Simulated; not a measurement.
# Pd2Pb4, PBE: a self-consistent calculation at fixed positions

Program: an electronic-structure code (development build), plane waves with its own PAW datasets. The cell is strained, with displaced atoms. It was generated, and needn't be a real material.

## Input

Lengths are in Å, energies in eV and positions fractional. Keys for the starting density, mixing and convergence are left out.

```yaml
crystal:
  lattice:
    - [-3.392994, 3.424655, 2.982798]
    - [3.241462, -3.399753, 2.77554]
    - [3.54861, 3.555368, -2.953546]
  atoms:
    - { symbol: Pd, position: [0.240283, 0.240937, 0.007363] }
    - { symbol: Pd, position: [0.752051, 0.754787, 0.999319] }
    - { symbol: Pb, position: [0.652912, 0.154685, 0.823216] }
    - { symbol: Pb, position: [0.151926, 0.334534, 0.495655] }
    - { symbol: Pb, position: [0.336728, 0.826311, 0.173975] }
    - { symbol: Pb, position: [0.843426, 0.66961, 0.495041] }
kpoints:
  mp_grid: { grid: [4, 4, 4], shift: [0.0, 0.0, 0.5] }
magnetization:
  spin_polarized: false
scf:
  occupations: { method: fermi_dirac }
  lower_state_search: "off"
hamiltonian:
  pseudopotentials: { kind: paw }
  xc: pbe
basis:
  ecutwfc: 420
```

## Result

- Free energy: -61572.2701 eV per cell, -10262.0450 eV per atom (its zero depends on the PAW datasets)
- Energy extrapolated to zero smearing: -61572.2248 eV per cell
- Valence electrons: 92
- k-points at the start of the run: 32
- Spin: not polarised

Electrons near each atom are the smooth valence density's integral over a sphere (radii in Å: Pd 1.40, Pb 1.40). The spheres may overlap, only waves up to 11 Å⁻¹ are summed, and the values aren't ionic charges.

| Atom | Electrons |
|---|---|
| Pd 1 | 17.31 |
| Pd 2 | 17.31 |
| Pb 3 | 12.05 |
| Pb 4 | 12.05 |
| Pb 5 | 12.06 |
| Pb 6 | 12.05 |

Long-wave Fourier components of the smooth valence density, as the integral over the cell of the density times exp(-iG·r), in electrons:

| h k l | d, Å | Re | Im |
|---|---|---|---|
| 0 0 1 | 4.975 | 18.6 | -1.19 |
| 1 -1 0 | 4.754 | 18.1 | 1.15 |
| 1 0 -1 | 4.505 | 0.47 | 0.50 |
| 1 0 0 | 4.460 | 1.48 | -0.17 |
| 0 1 -1 | 4.415 | 1.20 | -0.90 |
| 0 1 0 | 4.276 | 1.61 | 0.75 |
| 1 -1 1 | 3.487 | 11.3 | -0.56 |
| 1 -1 -1 | 3.389 | 10.1 | 1.12 |
| 1 1 -1 | 2.876 | 6.10 | -0.51 |
| 0 1 -2 | 2.788 | -18.4 | 0.02 |
| 1 0 -2 | 2.783 | 23.4 | -0.01 |
| 1 0 1 | 2.752 | -20.9 | -0.89 |
| 2 -1 0 | 2.728 | 21.7 | 0.63 |
| 2 -1 -1 | 2.714 | -18.3 | -0.09 |

This state isn't known to be the ground state.
